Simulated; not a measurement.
# Sc6RhTe2, r2SCAN: a self-consistent calculation at fixed positions

Program: an electronic-structure code (development build), plane waves with its own PAW datasets. The cell is disordered. It was generated, and needn't be a real material.

## Input

Lengths are in Å, energies in eV and positions fractional. Keys for the starting density, mixing and convergence are left out.

```yaml
crystal:
  lattice:
    - [5.081137, 1.339231, -0.040509]
    - [-0.079088, 5.903974, -0.546664]
    - [1.577046, -0.853118, 6.761013]
  atoms:
    - { symbol: Sc, position: [0.104692, 0.395621, 0.69743] }
    - { symbol: Sc, position: [0.722406, 0.222909, 0.452787] }
    - { symbol: Sc, position: [0.332958, 0.41628, 0.100217] }
    - { symbol: Sc, position: [0.340377, 0.698136, 0.501846] }
    - { symbol: Sc, position: [0.876081, 0.789904, 0.092199] }
    - { symbol: Sc, position: [0.307599, 0.042709, 0.283231] }
    - { symbol: Rh, position: [0.550111, 0.608641, 0.81535] }
    - { symbol: Te, position: [0.862052, 0.160056, 0.924633] }
    - { symbol: Te, position: [0.870974, 0.639711, 0.439932] }
kpoints:
  mp_grid: { grid: [4, 3, 3], shift: [0.0, 0.5, 0.5] }
magnetization:
  spin_polarized: false
scf:
  occupations: { method: fermi_dirac, width: 0.0253 }
  lower_state_search: "off"
hamiltonian:
  pseudopotentials: { kind: paw }
  xc: r2scan
basis:
  ecutwfc: 500
```

## Result

- Free energy: -33249.1587 eV per cell, -3694.3510 eV per atom (its zero depends on the PAW datasets)
- Energy extrapolated to zero smearing: -33249.1493 eV per cell
- Valence electrons: 115
- k-points at the start of the run: 19
- Spin: not polarised

Electrons near each atom are the smooth valence density's integral over a sphere (radii in Å: Sc 1.40, Rh 1.40, Te 1.40). The spheres may overlap, only waves up to 11 Å⁻¹ are summed, and the values aren't ionic charges.

| Atom | Electrons |
|---|---|
| Sc 1 | 9.74 |
| Sc 2 | 9.64 |
| Sc 3 | 9.70 |
| Sc 4 | 9.82 |
| Sc 5 | 9.70 |
| Sc 6 | 9.64 |
| Rh 7 | 16.24 |
| Te 8 | 14.26 |
| Te 9 | 14.46 |

Long-wave Fourier components of the smooth valence density, as its integral over the cell times exp(-iG·r), in electrons:

| h k l | d, Å | Re | Im |
|---|---|---|---|
| 0 0 1 | 6.627 | -2.53 | 1.49 |
| 0 1 0 | 5.542 | -18.3 | 4.31 |
| 0 1 -1 | 4.958 | 4.39 | 6.47 |
| 1 0 0 | 4.945 | 2.93 | 9.82 |
| 1 0 1 | 4.528 | -6.31 | 0.60 |
| 1 1 0 | 4.377 | 5.97 | -2.85 |
| 0 1 1 | 3.780 | 8.09 | -22.1 |
| 1 1 1 | 3.658 | 22.4 | 18.2 |
| 1 1 -1 | 3.647 | -4.34 | -6.76 |
| 1 0 -1 | 3.568 | 5.35 | 5.67 |
| 1 -1 1 | 3.372 | -3.39 | 16.2 |
| 0 0 2 | 3.314 | 11.2 | 13.4 |
| 0 1 -2 | 3.256 | -0.78 | -1.11 |
| 1 -1 0 | 3.250 | 7.27 | 8.84 |

This state isn't known to be the ground state.
